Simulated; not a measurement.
# H6Li2Er2, r2SCAN +U: a self-consistent calculation at fixed positions

Program: an electronic-structure code (development build), plane waves with its own PAW datasets. The cell is a known structure type with other elements put in, at an estimated volume. It was generated, and needn't be a real material.

## Input

Lengths are in Å, energies in eV and positions fractional. Keys for the starting density, mixing and convergence are left out.

```yaml
crystal:
  lattice:
    - [3.59335456, 0.0, 3.59335456]
    - [0.0, 3.59335456, 0.0]
    - [3.59335456, 0.0, -3.59335456]
  atoms:
    - { symbol: H, position: [0.25, 0.0, 0.25] }
    - { symbol: H, position: [0.75, 0.0, 0.75] }
    - { symbol: H, position: [0.0, 0.5, 0.0] }
    - { symbol: H, position: [0.5, 0.5, 0.5] }
    - { symbol: H, position: [0.25, 0.0, 0.75] }
    - { symbol: H, position: [0.75, 0.0, 0.25] }
    - { symbol: Li, position: [0.0, 0.0, 0.0] }
    - { symbol: Li, position: [0.5, 0.0, 0.5] }
    - { symbol: Er, position: [0.0, 0.5, 0.5] }
    - { symbol: Er, position: [0.5, 0.5, 0.0] }
kpoints:
  mp_grid: { grid: [4, 5, 4], shift: [0.5, 0.5, 0.5] }
magnetization:
  spin_polarized: true
scf:
  occupations: { method: fermi_dirac }
hamiltonian:
  pseudopotentials: { kind: paw }
  xc: r2scan
  hubbard:
    projectors: all-electron-ortho-atomic
    sites: [{ species: Er, l: f, u_eff: 2.22 }]
basis:
  ecutwfc: 500
```

## Result

- Free energy: -24709.2841 eV per cell, -2470.9284 eV per atom (its zero depends on the PAW datasets)
- Energy extrapolated to zero smearing: -24709.2012 eV per cell
- Valence electrons: 56
- k-points at the start of the run: 40 (the crystal's symmetry wasn't imposed)
- Spin: collinear
- Total spin moment of the cell: about 6.2 μB

Electrons near each atom are the smooth valence density's integral over a sphere (radii in Å: H 0.66, Li 1.40, Er 1.40). The spheres may overlap, only waves up to 11 Å⁻¹ are summed, and the values aren't ionic charges. The spin moments are the program's own, from other spheres that don't overlap.

| Atom | Electrons | Spin moment, μB |
|---|---|---|
| H 1 | 0.67 | -0.01 |
| H 2 | 0.67 | -0.01 |
| H 3 | 0.67 | -0.01 |
| H 4 | 0.67 | -0.01 |
| H 5 | 0.67 | -0.01 |
| H 6 | 0.67 | -0.01 |
| Li 7 | 3.41 | 0.00 |
| Li 8 | 3.41 | 0.00 |
| Er 9 | 19.86 | 2.81 |
| Er 10 | 19.86 | 2.81 |

Long-wave Fourier components of the smooth valence density, as its integral over the cell times exp(-iG·r), in electrons:

| h k l | d, Å | Re | Im |
|---|---|---|---|
| 0 1 0 | 3.593 | -26.2 | 0.00 |
| 1 0 1 | 3.593 | -26.3 | 0.00 |
| 1 0 -1 | 3.593 | -26.2 | 0.00 |
| 0 0 2 | 2.541 | 27.7 | 0.00 |
| 1 1 1 | 2.541 | 27.7 | 0.00 |
| 1 1 -1 | 2.541 | 27.7 | 0.00 |
| 1 -1 1 | 2.541 | 27.7 | 0.00 |
| 1 -1 -1 | 2.541 | 27.7 | 0.00 |
| 2 0 0 | 2.541 | 27.7 | 0.00 |
| 0 1 2 | 2.075 | -21.2 | 0.00 |
| 0 1 -2 | 2.075 | -21.2 | 0.00 |
| 2 1 0 | 2.075 | -21.2 | 0.00 |
| 2 -1 0 | 2.075 | -21.2 | 0.00 |
| 0 2 0 | 1.797 | 23.1 | 0.00 |

This state isn't known to be the ground state. An open f shell has many self-consistent states, and a run often ends in a higher one.
